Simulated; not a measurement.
# Rb2I6S, BLYP: a self-consistent calculation at fixed positions

Program: an electronic-structure code (development build), plane waves with its own PAW datasets. The cell is a known structure type with other elements put in, then strained and with its atoms displaced. It was generated, and needn't be a real material.

## Input

Lengths are in Å, energies in eV and positions fractional. Keys for the starting density, mixing and convergence are left out.

```yaml
crystal:
  lattice:
    - [-0.000977, 5.59904, 5.657545]
    - [5.640118, 0.008421, 5.648147]
    - [5.626049, 5.575573, 0.02249]
  atoms:
    - { symbol: Rb, position: [0.243589, 0.249694, 0.260452] }
    - { symbol: Rb, position: [0.751505, 0.75032, 0.746415] }
    - { symbol: I, position: [0.240575, 0.233452, 0.769185] }
    - { symbol: I, position: [0.751704, 0.768796, 0.237586] }
    - { symbol: I, position: [0.760644, 0.235108, 0.239953] }
    - { symbol: I, position: [0.240287, 0.758903, 0.754771] }
    - { symbol: I, position: [0.238823, 0.764846, 0.241484] }
    - { symbol: I, position: [0.759148, 0.239854, 0.765252] }
    - { symbol: S, position: [0.998498, 0.002113, 0.000917] }
kpoints:
  mp_grid: { grid: [3, 3, 3], shift: [0.5, 0.0, 0.5] }
magnetization:
  spin_polarized: false
scf:
  occupations: { method: gaussian, width: 0.0562 }
  lower_state_search: "off"
hamiltonian:
  pseudopotentials: { kind: paw }
  xc: blyp
basis:
  ecutwfc: 420
```

## Result

- Free energy: -52654.8546 eV per cell, -5850.5394 eV per atom (its zero depends on the PAW datasets)
- Energy extrapolated to zero smearing: -52654.8546 eV per cell
- Valence electrons: 126
- k-points at the start of the run: 14
- Spin: not polarised

Electrons near each atom are the smooth valence density's integral over a sphere (radii in Å: Rb 1.40, I 1.40, S 1.32). The spheres may overlap, only waves up to 11 Å⁻¹ are summed, and the values aren't ionic charges.

| Atom | Electrons |
|---|---|
| Rb 1 | 7.43 |
| Rb 2 | 7.43 |
| I 3 | 15.08 |
| I 4 | 15.08 |
| I 5 | 15.08 |
| I 6 | 15.08 |
| I 7 | 15.09 |
| I 8 | 15.09 |
| S 9 | 5.14 |

Long-wave Fourier components of the smooth valence density, as its integral over the cell times exp(-iG·r), in electrons:

| h k l | d, Å | Re | Im |
|---|---|---|---|
| 1 0 0 | 6.502 | 10.1 | 0.06 |
| 1 1 1 | 6.500 | 10.1 | -0.03 |
| 0 1 0 | 6.487 | 12.8 | -0.04 |
| 0 0 1 | 6.465 | 10.8 | -0.10 |
| 1 1 0 | 5.641 | 19.9 | -0.51 |
| 0 1 1 | 5.633 | 19.8 | -2.65 |
| 1 0 1 | 5.583 | 19.7 | 1.00 |
| 1 2 1 | 3.991 | -9.84 | -2.23 |
| 1 0 -1 | 3.982 | -10.0 | 0.50 |
| 2 1 1 | 3.980 | -10.1 | 0.90 |
| 1 -1 0 | 3.971 | -9.95 | 1.03 |
| 1 1 2 | 3.960 | -10.0 | -0.94 |
| 0 1 -1 | 3.957 | -9.54 | -0.23 |
| 2 2 1 | 3.405 | 1.36 | -0.05 |

This state isn't known to be the ground state.
